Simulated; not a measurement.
# Br4C8, a composed functional: a self-consistent calculation at fixed positions

Program: an electronic-structure code (development build), plane waves with its own PAW datasets. The cell is a known structure type with other elements put in, at an estimated volume. It was generated, and needn't be a real material.

## Input

Lengths are in Å, energies in eV and positions fractional. Keys for the starting density, mixing and convergence are left out.

```yaml
crystal:
  lattice:
    - [6.263692, 0.0, 0.0]
    - [0.0, 3.386438, 0.0]
    - [0.0, 0.0, 8.432152]
  atoms:
    - { symbol: Br, position: [0.28038, 0.25, 0.16277] }
    - { symbol: Br, position: [0.21962, 0.75, 0.66277] }
    - { symbol: Br, position: [0.78038, 0.25, 0.33723] }
    - { symbol: Br, position: [0.71962, 0.75, 0.83723] }
    - { symbol: C, position: [0.9049, 0.25, 0.6446] }
    - { symbol: C, position: [0.5951, 0.75, 0.1446] }
    - { symbol: C, position: [0.4049, 0.25, 0.8554] }
    - { symbol: C, position: [0.0951, 0.75, 0.3554] }
    - { symbol: C, position: [0.8908, 0.25, 0.0396] }
    - { symbol: C, position: [0.6092, 0.75, 0.5396] }
    - { symbol: C, position: [0.3908, 0.25, 0.4604] }
    - { symbol: C, position: [0.1092, 0.75, 0.9604] }
kpoints:
  mp_grid: { grid: [3, 5, 2], shift: [0.0, 0.0, 0.0] }
magnetization:
  spin_polarized: false
scf:
  occupations: { method: fermi_dirac }
  lower_state_search: "off"
hamiltonian:
  pseudopotentials: { kind: paw }
  xc: { exchange: slater, correlation: pbe }
basis:
  ecutwfc: 420
```

## Result

- Free energy: -12474.8040 eV per cell, -1039.5670 eV per atom (its zero depends on the PAW datasets)
- Energy extrapolated to zero smearing: -12474.6423 eV per cell
- Valence electrons: 60
- k-points at the start of the run: 12
- Spin: not polarised

Electrons near each atom are the smooth valence density's integral over a sphere (radii in Å: Br 1.40, C 1.06). The spheres may overlap, only waves up to 11 Å⁻¹ are summed, and the values aren't ionic charges.

| Atom | Electrons |
|---|---|
| Br 1 | 5.83 |
| Br 2 | 5.83 |
| Br 3 | 5.83 |
| Br 4 | 5.83 |
| C 5 | 2.94 |
| C 6 | 2.94 |
| C 7 | 2.94 |
| C 8 | 2.94 |
| C 9 | 2.98 |
| C 10 | 2.98 |
| C 11 | 2.98 |
| C 12 | 2.98 |

Long-wave Fourier components of the smooth valence density, as its integral over the cell times exp(-iG·r), in electrons:

| h k l | d, Å | Re | Im |
|---|---|---|---|
| 1 0 1 | 5.028 | 1.13 | 0.00 |
| 1 0 -1 | 5.028 | 1.13 | 0.00 |
| 0 0 2 | 4.216 | -0.47 | 0.00 |
| 1 0 2 | 3.498 | -3.57 | 0.00 |
| 1 0 -2 | 3.498 | 3.57 | 0.00 |
| 0 1 1 | 3.143 | -5.15 | 0.00 |
| 0 1 -1 | 3.143 | 5.15 | 0.00 |
| 2 0 0 | 3.132 | -5.80 | 0.00 |
| 2 0 1 | 2.936 | -0.63 | 0.00 |
| 2 0 -1 | 2.936 | 0.63 | 0.00 |
| 1 1 1 | 2.809 | -2.72 | 0.00 |
| 1 1 -1 | 2.809 | -2.72 | 0.00 |
| 1 -1 1 | 2.809 | 2.72 | 0.00 |
| 1 -1 -1 | 2.809 | 2.72 | 0.00 |

This state isn't known to be the ground state.
